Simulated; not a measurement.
# Rb2Pt6S4, PBE: a self-consistent calculation at fixed positions

Program: an electronic-structure code (development build), plane waves with its own PAW datasets. The cell is a known structure type with other elements put in, then strained and with its atoms displaced. It was generated, and needn't be a real material.

## Input

Lengths are in Å, energies in eV and positions fractional. Keys for the starting density, mixing and convergence are left out.

```yaml
crystal:
  lattice:
    - [-0.007014, 4.060586, -0.020132]
    - [7.612516, -2.043474, -0.024795]
    - [3.287271, 0.033919, -8.044243]
  atoms:
    - { symbol: Rb, position: [0.174618, 0.291483, 0.969932] }
    - { symbol: Rb, position: [0.801068, 0.740306, 0.052365] }
    - { symbol: Pt, position: [0.571338, 0.181187, 0.401846] }
    - { symbol: Pt, position: [0.394233, 0.820654, 0.634068] }
    - { symbol: Pt, position: [0.633796, 0.356783, 0.556801] }
    - { symbol: Pt, position: [0.328122, 0.637791, 0.387534] }
    - { symbol: Pt, position: [0.06054, 0.136946, 0.580445] }
    - { symbol: Pt, position: [0.873925, 0.839672, 0.407884] }
    - { symbol: S, position: [0.503551, 0.967959, 0.252452] }
    - { symbol: S, position: [0.557645, 0.037533, 0.766981] }
    - { symbol: S, position: [0.178017, 0.37368, 0.300272] }
    - { symbol: S, position: [0.830313, 0.632584, 0.681291] }
kpoints:
  mp_grid: { grid: [5, 3, 3], shift: [0.5, 0.0, 0.0] }
magnetization:
  spin_polarized: false
scf:
  occupations: { method: fermi_dirac }
  lower_state_search: "off"
hamiltonian:
  pseudopotentials: { kind: paw }
  xc: pbe
basis:
  ecutwfc: 420
```

## Result

- Free energy: -85280.7931 eV per cell, -7106.7328 eV per atom (its zero depends on the PAW datasets)
- Energy extrapolated to zero smearing: -85280.6884 eV per cell
- Valence electrons: 150
- k-points at the start of the run: 23
- Spin: not polarised

Electrons near each atom are the smooth valence density's integral over a sphere (radii in Å: Rb 1.40, Pt 1.40, S 1.32). The spheres may overlap, only waves up to 11 Å⁻¹ are summed, and the values aren't ionic charges.

| Atom | Electrons |
|---|---|
| Rb 1 | 7.47 |
| Rb 2 | 7.50 |
| Pt 3 | 17.62 |
| Pt 4 | 17.14 |
| Pt 5 | 17.38 |
| Pt 6 | 17.19 |
| Pt 7 | 17.39 |
| Pt 8 | 17.38 |
| S 9 | 5.68 |
| S 10 | 5.53 |
| S 11 | 5.54 |
| S 12 | 5.51 |

Long-wave Fourier components of the smooth valence density, as its integral over the cell times exp(-iG·r), in electrons:

| h k l | d, Å | Re | Im |
|---|---|---|---|
| 0 0 1 | 8.029 | -69.8 | -4.56 |
| 0 1 0 | 7.030 | 13.0 | 1.25 |
| 0 1 1 | 6.713 | -2.89 | 8.36 |
| 0 1 -1 | 4.504 | -12.4 | -1.25 |
| 0 1 2 | 4.257 | -7.36 | -16.7 |
| 0 0 2 | 4.014 | 24.0 | 3.60 |
| 1 -1 0 | 3.908 | -0.03 | 2.96 |
| 1 0 0 | 3.894 | -15.3 | 1.89 |
| 0 2 1 | 3.798 | 9.34 | 4.51 |
| 1 0 1 | 3.674 | 14.5 | -1.96 |
| 1 -1 -1 | 3.656 | 4.10 | 7.53 |
| 0 2 0 | 3.515 | -31.4 | 0.59 |
| 1 -1 1 | 3.387 | 10.8 | 1.76 |
| 0 2 2 | 3.357 | -7.53 | 1.46 |

This state isn't known to be the ground state.
